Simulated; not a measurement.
# N2CH4, LC-ωPBE: a self-consistent calculation at fixed positions

Program: an electronic-structure code (development build), plane waves with its own PAW datasets. The system is an isolated atom, molecule or cluster in a periodic box.

## Input

Lengths are in Å, energies in eV and positions fractional. Keys for the starting density, mixing and convergence are left out.

```yaml
crystal:
  lattice:
    - [10.021867, 0.0, 0.0]
    - [0.0, 11.120083, 0.0]
    - [0.0, 0.0, 10.377293]
  atoms:
    - { symbol: "N", position: [0.604331823, 0.577189388, 0.617883581] }
    - { symbol: "N", position: [0.592829834, 0.478591492, 0.568727987] }
    - { symbol: C, position: [0.481069607, 0.452274807, 0.479102978] }
    - { symbol: H, position: [0.538729679, 0.643407881, 0.595745972] }
    - { symbol: H, position: [0.513915907, 0.474064655, 0.382116419] }
    - { symbol: H, position: [0.454574491, 0.356592119, 0.483176399] }
    - { symbol: H, position: [0.395668177, 0.503934013, 0.503598094] }
kpoints:
  mp_grid: { grid: [1, 1, 1], shift: [0, 0, 0] }
magnetization:
  spin_polarized: true
scf:
  occupations: { method: fermi_dirac }
hamiltonian:
  pseudopotentials: { kind: paw }
  xc: lc_wpbe
total_charge: 1
basis:
  ecutwfc: 420
```

## Result

- Free energy: -1076.3232 eV per cell, -153.7605 eV per atom (its zero depends on the PAW datasets)
- Valence electrons: 17
- k-points at the start of the run: 1
- Spin: collinear
- Total spin moment of the cell: about -1.0 μB

Electrons near each atom are the smooth valence density's integral over a sphere (radii in Å: N 1.02, C 1.06, H 0.66). The spheres may overlap, only waves up to 11 Å⁻¹ are summed, and the values aren't ionic charges. The spin moments are the program's own, from other spheres that don't overlap.

| Atom | Electrons | Spin moment, μB |
|---|---|---|
| N 1 | 5.45 | -0.11 |
| N 2 | 5.39 | -0.18 |
| C 3 | 4.66 | -0.03 |
| H 4 | 0.90 | -0.05 |
| H 5 | 0.85 | 0.00 |
| H 6 | 0.85 | 0.00 |
| H 7 | 0.90 | 0.00 |

Long-wave Fourier components of the smooth valence density, as its integral over the cell times exp(-iG·r), in electrons:

| h k l | d, Å | Re | Im |
|---|---|---|---|
| 0 1 0 | 11.120 | -15.1 | 0.20 |
| 0 0 1 | 10.377 | -14.3 | 4.39 |
| 1 0 0 | 10.022 | -14.3 | 4.48 |
| 0 1 1 | 7.587 | 11.0 | -3.46 |
| 0 1 -1 | 7.587 | 14.6 | 4.16 |
| 1 1 0 | 7.445 | 11.4 | -3.89 |
| 1 -1 0 | 7.445 | 14.1 | -4.15 |
| 1 0 1 | 7.209 | 9.15 | -6.56 |
| 1 0 -1 | 7.209 | 15.2 | -0.06 |
| 1 1 1 | 6.049 | -5.72 | 4.50 |
| 1 1 -1 | 6.049 | -14.0 | 0.43 |
| 1 -1 1 | 6.049 | -10.6 | 7.12 |
| 1 -1 -1 | 6.049 | -13.1 | -0.03 |
| 0 2 0 | 5.560 | 10.6 | -0.15 |

This state isn't known to be the ground state.
